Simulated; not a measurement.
# S2CuSc, a composed functional: a self-consistent calculation at fixed positions

Program: an electronic-structure code (development build), plane waves with its own PAW datasets. The cell is strained, with displaced atoms. It was generated, and needn't be a real material.

## Input

Lengths are in Å, energies in eV and positions fractional. Keys for the starting density, mixing and convergence are left out.

```yaml
crystal:
  lattice:
    - [1.847871, 3.173599, 0.000869]
    - [-1.849951, 3.1748, -0.001586]
    - [0.004009, -0.000676, 6.037927]
  atoms:
    - { symbol: S, position: [0.282569, 0.361615, 0.776416], spin: 0.0 }
    - { symbol: S, position: [0.742822, 0.63349, 0.246878], spin: 0.0 }
    - { symbol: Cu, position: [0.329477, 0.330728, 0.383316], spin: 1.0 }
    - { symbol: Sc, position: [0.02152, 0.031146, 0.973602], spin: 0.0 }
kpoints:
  mp_grid: { grid: [3, 3, 2], shift: [0, 0, 0] }
magnetization:
  spin_polarized: true
scf:
  occupations: { method: fermi_dirac }
hamiltonian:
  pseudopotentials: { kind: paw }
  xc:
    exchange: pbe
    correlation: pbe
    exx: { coeff: 0.169, omega: 0.178 }
basis:
  ecutwfc: 420
```

## Result

The hybrid ran on the mesh above. Its free energy and density were then corrected to a 6×6×3 mesh, by adding the change that a PBE run showed between the two meshes.

- Free energy: -10570.0731 eV per cell, -2642.5183 eV per atom (its zero depends on the PAW datasets)
- Valence electrons: 42
- k-points at the start of the run: 10
- Spin: collinear, with every site's spin moment under 0.01 μB

Electrons near each atom are the smooth valence density's integral over a sphere (radii in Å: S 1.32, Cu 1.40, Sc 1.40). The spheres may overlap, only waves up to 11 Å⁻¹ are summed, and the values aren't ionic charges.

| Atom | Electrons |
|---|---|
| S 1 | 5.60 |
| S 2 | 5.69 |
| Cu 3 | 18.90 |
| Sc 4 | 9.76 |

Long-wave Fourier components of the smooth valence density, as the integral over the cell of the density times exp(-iG·r), in electrons:

| h k l | d, Å | Re | Im |
|---|---|---|---|
| 0 0 1 | 6.038 | -3.09 | -10.3 |
| 0 1 0 | 3.196 | -4.75 | -14.5 |
| 1 0 0 | 3.194 | -1.34 | -14.0 |
| 1 1 0 | 3.174 | -5.75 | 10.7 |
| 0 0 2 | 3.019 | 2.27 | 17.4 |
| 0 1 -1 | 2.826 | 15.1 | 2.08 |
| 1 0 1 | 2.825 | 7.27 | 13.2 |
| 0 1 1 | 2.823 | 5.97 | 13.4 |
| 1 0 -1 | 2.822 | 14.3 | 2.98 |
| 1 1 -1 | 2.810 | 5.92 | -16.7 |
| 1 1 1 | 2.809 | 15.7 | -4.26 |
| 0 1 -2 | 2.196 | -6.19 | 2.74 |
| 1 0 2 | 2.195 | 15.5 | -6.12 |
| 0 1 2 | 2.193 | 16.5 | -6.61 |

This state isn't known to be the ground state.
